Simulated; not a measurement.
# Co6Nd2, PBE: a self-consistent calculation at fixed positions

Program: an electronic-structure code (development build), plane waves with its own PAW datasets. The cell is a known structure type with other elements put in, at an estimated volume. It was generated, and needn't be a real material.

## Input

Lengths are in Å, energies in eV and positions fractional. Keys for the starting density, mixing and convergence are left out.

```yaml
crystal:
  lattice:
    - [4.00361182, 0.0, 4.00361182]
    - [0.0, 4.00361182, 0.0]
    - [4.00361182, 0.0, -4.00361182]
  atoms:
    - { symbol: Co, position: [0.25, 0.5, 0.75] }
    - { symbol: Co, position: [0.75, 0.5, 0.25] }
    - { symbol: Co, position: [0.0, 0.0, 0.5] }
    - { symbol: Co, position: [0.5, 0.0, 0.0] }
    - { symbol: Co, position: [0.25, 0.5, 0.25] }
    - { symbol: Co, position: [0.75, 0.5, 0.75] }
    - { symbol: Nd, position: [0.0, 0.0, 0.0] }
    - { symbol: Nd, position: [0.5, 0.0, 0.5] }
kpoints:
  mp_grid: { grid: [3, 5, 3], shift: [0.5, 0.5, 0.5] }
magnetization:
  spin_polarized: true
scf:
  occupations: { method: fermi_dirac }
hamiltonian:
  pseudopotentials: { kind: paw }
  xc: pbe
basis:
  ecutwfc: 420
```

## Result

- Free energy: -45417.4953 eV per cell, -5677.1869 eV per atom (its zero depends on the PAW datasets)
- Energy extrapolated to zero smearing: -45417.2496 eV per cell
- Valence electrons: 130
- k-points at the start of the run: 9
- Spin: collinear
- Total spin moment of the cell: about -1.1 μB

Electrons near each atom are the smooth valence density's integral over a sphere (radii in Å: Co 1.39, Nd 1.40). The spheres may overlap, only waves up to 11 Å⁻¹ are summed, and the values aren't ionic charges. The spin moments are the program's own, from other spheres that don't overlap.

| Atom | Electrons | Spin moment, μB |
|---|---|---|
| Co 1 | 16.37 | -1.39 |
| Co 2 | 16.37 | -1.39 |
| Co 3 | 16.37 | -1.39 |
| Co 4 | 16.37 | -1.39 |
| Co 5 | 16.37 | -1.39 |
| Co 6 | 16.37 | -1.39 |
| Nd 7 | 11.76 | 3.11 |
| Nd 8 | 11.76 | 3.11 |

Long-wave Fourier components of the smooth valence density, as its integral over the cell times exp(-iG·r), in electrons:

| h k l | d, Å | Re | Im |
|---|---|---|---|
| 0 1 0 | 4.004 | -10.6 | 0.00 |
| 1 0 1 | 4.004 | -10.7 | 0.00 |
| 1 0 -1 | 4.004 | -10.7 | 0.00 |
| 0 0 2 | 2.831 | -12.3 | 0.00 |
| 1 1 1 | 2.831 | -12.2 | 0.00 |
| 1 1 -1 | 2.831 | -12.2 | 0.00 |
| 1 -1 1 | 2.831 | -12.2 | 0.00 |
| 1 -1 -1 | 2.831 | -12.2 | 0.00 |
| 2 0 0 | 2.831 | -12.3 | 0.00 |
| 0 1 2 | 2.312 | 72.7 | 0.00 |
| 0 1 -2 | 2.312 | 72.7 | 0.00 |
| 2 1 0 | 2.312 | 72.7 | 0.00 |
| 2 -1 0 | 2.312 | 72.7 | 0.00 |
| 0 2 0 | 2.002 | 63.5 | 0.00 |

This state isn't known to be the ground state. An open f shell has many self-consistent states, and a run often ends in a higher one.
